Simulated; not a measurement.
# Te4Al2Cd, PBE0: a self-consistent calculation at fixed positions

Program: an electronic-structure code (development build), plane waves with its own PAW datasets. The cell is a crystal's, with a point defect. It was generated, and needn't be a real material.

## Input

Lengths are in Å, energies in eV and positions fractional. Keys for the starting density, mixing and convergence are left out.

```yaml
crystal:
  lattice:
    - [0.003662, 5.909211, 0.005919]
    - [5.894487, 0.003662, -0.004178]
    - [2.953318, 2.950425, -5.99216]
  atoms:
    - { symbol: Te, position: [0.382262, 0.386581, 0.715426] }
    - { symbol: Te, position: [0.602346, 0.112731, 0.240031] }
    - { symbol: Al, position: [0.859289, 0.856614, 0.77159] }
    - { symbol: Te, position: [0.127057, 0.608017, 0.242022] }
    - { symbol: Cd, position: [0.988974, 0.040003, 0.01724] }
    - { symbol: Te, position: [0.768102, 0.286684, 0.500763] }
    - { symbol: Al, position: [0.487566, 0.513282, 0.002966] }
kpoints:
  mp_grid: { grid: [2, 2, 2], shift: [0, 0, 0] }
magnetization:
  spin_polarized: false
scf:
  occupations: { method: fermi_dirac }
hamiltonian:
  pseudopotentials: { kind: paw }
  xc: pbe0
basis:
  ecutwfc: 420
```

## Result

The hybrid ran on the mesh above. Its free energy and density were then corrected to a 4×4×3 mesh, by adding the change that a PBE run showed between the two meshes.

- Free energy: -37262.0139 eV per cell, -5323.1448 eV per atom (its zero depends on the PAW datasets)
- Valence electrons: 90
- k-points at the start of the run: 8
- Spin: not polarised

Electrons near each atom are the smooth valence density's integral over a sphere (radii in Å: Te 1.40, Al 1.40, Cd 1.40). The spheres may overlap, only waves up to 11 Å⁻¹ are summed, and the values aren't ionic charges.

| Atom | Electrons |
|---|---|
| Te 1 | 14.37 |
| Te 2 | 14.32 |
| Al 3 | 1.92 |
| Te 4 | 14.49 |
| Cd 5 | 19.09 |
| Te 6 | 14.56 |
| Al 7 | 2.29 |

Long-wave Fourier components of the smooth valence density, as the integral over the cell of the density times exp(-iG·r), in electrons:

| h k l | d, Å | Re | Im |
|---|---|---|---|
| 0 0 1 | 5.993 | 4.96 | -13.9 |
| 1 0 0 | 5.304 | 6.94 | 4.99 |
| 1 0 1 | 5.296 | 21.9 | -18.5 |
| 0 1 1 | 5.292 | 26.6 | 0.30 |
| 0 1 0 | 5.287 | 2.98 | -24.3 |
| 1 1 1 | 4.176 | 15.6 | 3.17 |
| 1 -1 0 | 4.171 | -5.90 | 4.89 |
| 1 -1 -1 | 3.427 | 20.8 | -24.5 |
| 1 1 0 | 3.427 | 22.8 | 25.5 |
| 1 1 2 | 3.425 | 32.6 | -40.0 |
| 1 -1 1 | 3.419 | 22.4 | 36.0 |
| 1 0 -1 | 3.313 | 8.86 | -0.01 |
| 0 1 2 | 3.309 | 13.1 | -7.19 |
| 1 0 2 | 3.307 | 19.0 | 18.3 |

This state isn't known to be the ground state.
